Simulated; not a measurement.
# BaHGeGa, r2SCAN: a self-consistent calculation at fixed positions

Program: an electronic-structure code (development build), plane waves with its own PAW datasets. The cell is a known structure type with other elements put in, at an estimated volume. It was generated, and needn't be a real material.

## Input

Lengths are in Å, energies in eV and positions fractional. Keys for the starting density, mixing and convergence are left out.

```yaml
crystal:
  lattice:
    - [4.303543, 0.0, 0.0]
    - [-2.151772, 3.726979, 0.0]
    - [0.0, 0.0, 5.272803]
  atoms:
    - { symbol: Ba, position: [0.0, 0.0, 0.0] }
    - { symbol: H, position: [0.6667, 0.3333, 0.8759] }
    - { symbol: Ge, position: [0.3333, 0.6667, 0.4555] }
    - { symbol: Ga, position: [0.6667, 0.3333, 0.5423] }
kpoints:
  mp_grid: { grid: [5, 5, 4], shift: [0.0, 0.0, 0.0] }
magnetization:
  spin_polarized: false
scf:
  occupations: { method: fermi_dirac }
  lower_state_search: "off"
hamiltonian:
  pseudopotentials: { kind: paw }
  xc: r2scan
basis:
  ecutwfc: 500
```

## Result

- Free energy: -14075.9976 eV per cell, -3518.9994 eV per atom (its zero depends on the PAW datasets)
- Energy extrapolated to zero smearing: -14075.9966 eV per cell
- Valence electrons: 38
- k-points at the start of the run: 33
- Spin: not polarised

Electrons near each atom are the smooth valence density's integral over a sphere (radii in Å: Ba 1.40, H 0.66, Ge 1.40, Ga 1.40). The spheres may overlap, only waves up to 11 Å⁻¹ are summed, and the values aren't ionic charges.

| Atom | Electrons |
|---|---|
| Ba 1 | 7.39 |
| H 2 | 0.69 |
| Ge 3 | 13.04 |
| Ga 4 | 12.16 |

Long-wave Fourier components of the smooth valence density, as its integral over the cell times exp(-iG·r), in electrons:

| h k l | d, Å | Re | Im |
|---|---|---|---|
| 0 0 1 | 5.273 | -15.3 | 0.23 |
| 0 1 0 | 3.727 | -6.19 | 0.01 |
| 1 0 0 | 3.727 | -6.19 | -0.01 |
| 1 -1 0 | 3.727 | -6.20 | 0.01 |
| 0 1 1 | 3.043 | 17.3 | -1.07 |
| 0 1 -1 | 3.043 | 7.43 | -0.87 |
| 1 0 1 | 3.043 | 7.43 | 0.87 |
| 1 0 -1 | 3.043 | 17.3 | 1.07 |
| 1 -1 1 | 3.043 | 17.3 | -1.07 |
| 1 -1 -1 | 3.043 | 7.45 | -0.87 |
| 0 0 2 | 2.636 | 17.3 | 1.14 |
| 0 1 2 | 2.152 | -11.3 | -0.36 |
| 0 1 -2 | 2.152 | 1.24 | 0.54 |
| 1 0 2 | 2.152 | 1.24 | -0.54 |

This state isn't known to be the ground state.
